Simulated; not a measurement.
# UFe3B2, PBE +U: a self-consistent calculation at fixed positions

Program: an electronic-structure code (development build), plane waves with its own PAW datasets. The cell matches entry 1510697 of the Crystallography Open Database, at 1.010 times its volume per atom.

## Input

Lengths are in Å, energies in eV and positions fractional. Keys for the starting density, mixing and convergence are left out.

```yaml
crystal:
  lattice:
    - [5.06829252, 0.0, 0.0]
    - [-2.53414626, 4.38926575, 0.0]
    - [0.0, 0.0, 3.00726048]
  atoms:
    - { symbol: U, position: [0.0, 0.0, 0.0], spin: 2.0 }
    - { symbol: Fe, position: [0.5, 0.0, 0.5], spin: 4.0 }
    - { symbol: Fe, position: [0.5, 0.5, 0.5], spin: 4.0 }
    - { symbol: Fe, position: [0.0, 0.5, 0.5], spin: 4.0 }
    - { symbol: B, position: [0.3333, 0.6667, 0.0] }
    - { symbol: B, position: [0.6666, 0.3333, 0.0] }
kpoints:
  mp_grid: { grid: [4, 4, 6], shift: [0.0, 0.0, 0.0] }
magnetization:
  spin_polarized: true
scf:
  occupations: { method: fermi_dirac }
hamiltonian:
  pseudopotentials: { kind: paw }
  xc: pbe
  hubbard:
    projectors: all-electron-ortho-atomic
    sites: [{ species: U, l: f, u_eff: 7.15 }]
basis:
  ecutwfc: 420
```

## Result

- Free energy: -27842.5188 eV per cell, -4640.4198 eV per atom (its zero depends on the PAW datasets)
- Energy extrapolated to zero smearing: -27842.4316 eV per cell
- Valence electrons: 68
- k-points at the start of the run: 28
- Spin: collinear
- Total spin moment of the cell: about 0.4 μB

Electrons near each atom are the smooth valence density's integral over a sphere (radii in Å: U 1.40, Fe 1.40, B 1.15). The spheres may overlap, only waves up to 11 Å⁻¹ are summed, and the values aren't ionic charges. The spin moments are the program's own, from other spheres that don't overlap.

| Atom | Electrons | Spin moment, μB |
|---|---|---|
| U 1 | 10.99 | -2.04 |
| Fe 2 | 16.49 | 0.90 |
| Fe 3 | 16.49 | 0.90 |
| Fe 4 | 16.49 | 0.90 |
| B 5 | 3.13 | -0.05 |
| B 6 | 3.13 | -0.05 |

Eigenvalues of the Hubbard occupation matrices (spin up; spin down):

- U 1 5f: 0.02 0.02 0.03 0.03 0.03 0.03 0.03; 0.03 0.05 0.05 0.05 0.05 0.97 0.97

Long-wave Fourier components of the smooth valence density, as the integral over the cell of the density times exp(-iG·r), in electrons:

| h k l | d, Å | Re | Im |
|---|---|---|---|
| 1 0 0 | 4.389 | -6.92 | 0.00 |
| 1 -1 0 | 4.389 | -6.92 | 0.00 |
| 0 1 0 | 4.389 | -6.92 | 0.00 |
| 0 0 1 | 3.007 | -26.2 | 0.00 |
| 2 -1 0 | 2.534 | -4.46 | 0.00 |
| 1 1 0 | 2.534 | -4.46 | 0.00 |
| 1 -2 0 | 2.534 | -4.46 | 0.00 |
| 1 0 1 | 2.481 | 12.8 | 0.00 |
| 1 0 -1 | 2.481 | 12.8 | 0.00 |
| 1 -1 1 | 2.481 | 12.8 | 0.00 |
| 1 -1 -1 | 2.481 | 12.8 | 0.00 |
| 0 1 1 | 2.481 | 12.8 | 0.00 |
| 0 1 -1 | 2.481 | 12.8 | 0.00 |
| 2 0 0 | 2.195 | 29.2 | 0.00 |

This state isn't known to be the ground state. An open f shell has many self-consistent states, and a run often ends in a higher one.
